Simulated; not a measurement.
# Co5Th, a composed functional: a self-consistent calculation at fixed positions

Program: an electronic-structure code (development build), plane waves with its own PAW datasets. The cell matches entry 1524305 of the Crystallography Open Database, at 1.018 times its volume per atom.

## Input

Lengths are in Å, energies in eV and positions fractional. Keys for the starting density, mixing and convergence are left out.

```yaml
crystal:
  lattice:
    - [2.514189, 4.354702, 0.0]
    - [-2.514189, 4.354702, 0.0]
    - [0.0, 0.0, 4.025016]
  atoms:
    - { symbol: Co, position: [0.5, 0.5, 0.5] }
    - { symbol: Co, position: [0.5, 0.0, 0.5] }
    - { symbol: Co, position: [0.0, 0.5, 0.5] }
    - { symbol: Co, position: [0.3333, 0.3334, 0.0] }
    - { symbol: Co, position: [0.6666, 0.6667, 0.0] }
    - { symbol: Th, position: [0.0, 0.0, 0.0] }
kpoints:
  mp_grid: { grid: [3, 3, 3], shift: [0, 0, 0] }
magnetization:
  spin_polarized: false
scf:
  occupations: { method: fermi_dirac, width: 0.0168 }
hamiltonian:
  pseudopotentials: { kind: paw }
  xc: { exchange: pbe, correlation: pbe, exx: { coeff: 0.174 } }
basis:
  ecutwfc: 420
```

## Result

The hybrid ran on the mesh above. Its free energy and density were then corrected to a 4×4×5 mesh, by adding the change that a PBE run showed between the two meshes.

- Free energy: -38853.5514 eV per cell, -6475.5919 eV per atom (its zero depends on the PAW datasets)
- Valence electrons: 97
- k-points at the start of the run: 8
- Spin: not polarised

Electrons near each atom are the smooth valence density's integral over a sphere (radii in Å: Co 1.39, Th 1.40). The spheres may overlap, only waves up to 11 Å⁻¹ are summed, and the values aren't ionic charges.

| Atom | Electrons |
|---|---|
| Co 1 | 16.91 |
| Co 2 | 16.91 |
| Co 3 | 16.91 |
| Co 4 | 16.91 |
| Co 5 | 16.91 |
| Th 6 | 8.52 |

Long-wave Fourier components of the smooth valence density, as its integral over the cell times exp(-iG·r), in electrons:

| h k l | d, Å | Re | Im |
|---|---|---|---|
| 0 1 0 | 4.355 | -22.5 | 0.00 |
| 1 0 0 | 4.355 | -22.5 | 0.00 |
| 1 1 0 | 4.355 | -22.5 | 0.00 |
| 0 0 1 | 4.025 | -8.07 | 0.00 |
| 0 1 1 | 2.956 | 3.65 | 0.00 |
| 0 1 -1 | 2.956 | 3.65 | 0.00 |
| 1 0 1 | 2.956 | 3.65 | 0.00 |
| 1 0 -1 | 2.956 | 3.65 | 0.00 |
| 1 1 1 | 2.956 | 3.66 | 0.00 |
| 1 1 -1 | 2.956 | 3.66 | 0.00 |
| 1 -1 0 | 2.514 | 13.7 | 0.01 |
| 1 2 0 | 2.514 | 13.7 | -0.01 |
| 2 1 0 | 2.514 | 13.7 | 0.01 |
| 0 2 0 | 2.177 | 21.9 | 0.01 |

This state isn't known to be the ground state.
